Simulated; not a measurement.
# Ni4As4S4, a composed functional +U: a self-consistent calculation at fixed positions

Program: an electronic-structure code (development build), plane waves with its own PAW datasets. The cell is disordered. It was generated, and needn't be a real material.

## Input

Lengths are in Å, energies in eV and positions fractional. Keys for the starting density, mixing and convergence are left out.

```yaml
crystal:
  lattice:
    - [4.664616, 1.937359, -0.051506]
    - [-3.817886, 5.958538, 1.410638]
    - [-0.301729, -1.083209, 5.352384]
  atoms:
    - { symbol: Ni, position: [0.025342, 0.054367, 0.448112] }
    - { symbol: Ni, position: [0.070429, 0.96091, 0.921287] }
    - { symbol: Ni, position: [0.370383, 0.265872, 0.767193] }
    - { symbol: Ni, position: [0.494525, 0.864506, 0.742564] }
    - { symbol: As, position: [0.715246, 0.121115, 0.056007] }
    - { symbol: As, position: [0.26103, 0.5193, 0.438004] }
    - { symbol: As, position: [0.435473, 0.563898, 0.022773] }
    - { symbol: As, position: [0.982532, 0.650643, 0.710588] }
    - { symbol: S, position: [0.523894, 0.277907, 0.351418] }
    - { symbol: S, position: [0.391224, 0.910878, 0.290445] }
    - { symbol: S, position: [0.887932, 0.463419, 0.092717] }
    - { symbol: S, position: [0.88051, 0.30349, 0.69094] }
kpoints:
  mp_grid: { grid: [4, 3, 4], shift: [0.5, 0.0, 0.5] }
magnetization:
  spin_polarized: false
scf:
  occupations: { method: fermi_dirac }
  lower_state_search: "off"
hamiltonian:
  pseudopotentials: { kind: paw }
  xc: { exchange: { b88: 0.17, rpbe: 0.83 }, correlation: pbesol }
  hubbard: { projectors: atomic, sites: [{ species: Ni, l: d, u_eff: 3.24 }] }
basis:
  ecutwfc: 420
```

## Result

- Free energy: -46498.2363 eV per cell, -3874.8530 eV per atom (its zero depends on the PAW datasets)
- Energy extrapolated to zero smearing: -46498.1203 eV per cell
- Valence electrons: 156
- k-points at the start of the run: 24
- Spin: not polarised

Electrons near each atom are the smooth valence density's integral over a sphere (radii in Å: Ni 1.38, As 1.40, S 1.32). The spheres may overlap, only waves up to 11 Å⁻¹ are summed, and the values aren't ionic charges.

| Atom | Electrons |
|---|---|
| Ni 1 | 17.37 |
| Ni 2 | 17.51 |
| Ni 3 | 17.67 |
| Ni 4 | 17.40 |
| As 5 | 14.23 |
| As 6 | 14.09 |
| As 7 | 14.01 |
| As 8 | 14.03 |
| S 9 | 5.41 |
| S 10 | 5.28 |
| S 11 | 5.45 |
| S 12 | 5.43 |

Eigenvalues of the Hubbard occupation matrices (for one spin):

- Ni 1 3d: 0.81 0.92 0.94 0.95 0.96
- Ni 2 3d: 0.84 0.91 0.94 0.95 0.96
- Ni 3 3d: 0.87 0.90 0.92 0.94 0.95
- Ni 4 3d: 0.86 0.91 0.92 0.94 0.96

Long-wave Fourier components of the smooth valence density, as the integral over the cell of the density times exp(-iG·r), in electrons:

| h k l | d, Å | Re | Im |
|---|---|---|---|
| 0 1 0 | 7.102 | 14.5 | -5.29 |
| 0 0 1 | 5.415 | 8.03 | 30.1 |
| 1 0 0 | 4.933 | -0.56 | -21.9 |
| 1 -1 0 | 4.413 | 9.92 | 7.30 |
| 0 1 1 | 4.378 | -3.46 | 7.30 |
| 0 1 -1 | 4.237 | 14.4 | -4.13 |
| 1 0 -1 | 3.906 | -21.9 | 16.5 |
| 1 1 0 | 3.766 | 19.6 | 12.9 |
| 1 -1 -1 | 3.676 | -16.9 | -7.52 |
| 0 2 0 | 3.551 | 22.1 | -9.34 |
| 1 0 1 | 3.432 | -4.23 | 8.02 |
| 1 1 -1 | 3.216 | 13.4 | 25.0 |
| 1 -1 1 | 3.213 | 13.0 | -4.83 |
| 1 -2 0 | 3.143 | 15.3 | 9.06 |

This state isn't known to be the ground state. Spin polarisation was switched off, and a magnetic state may lie much lower.
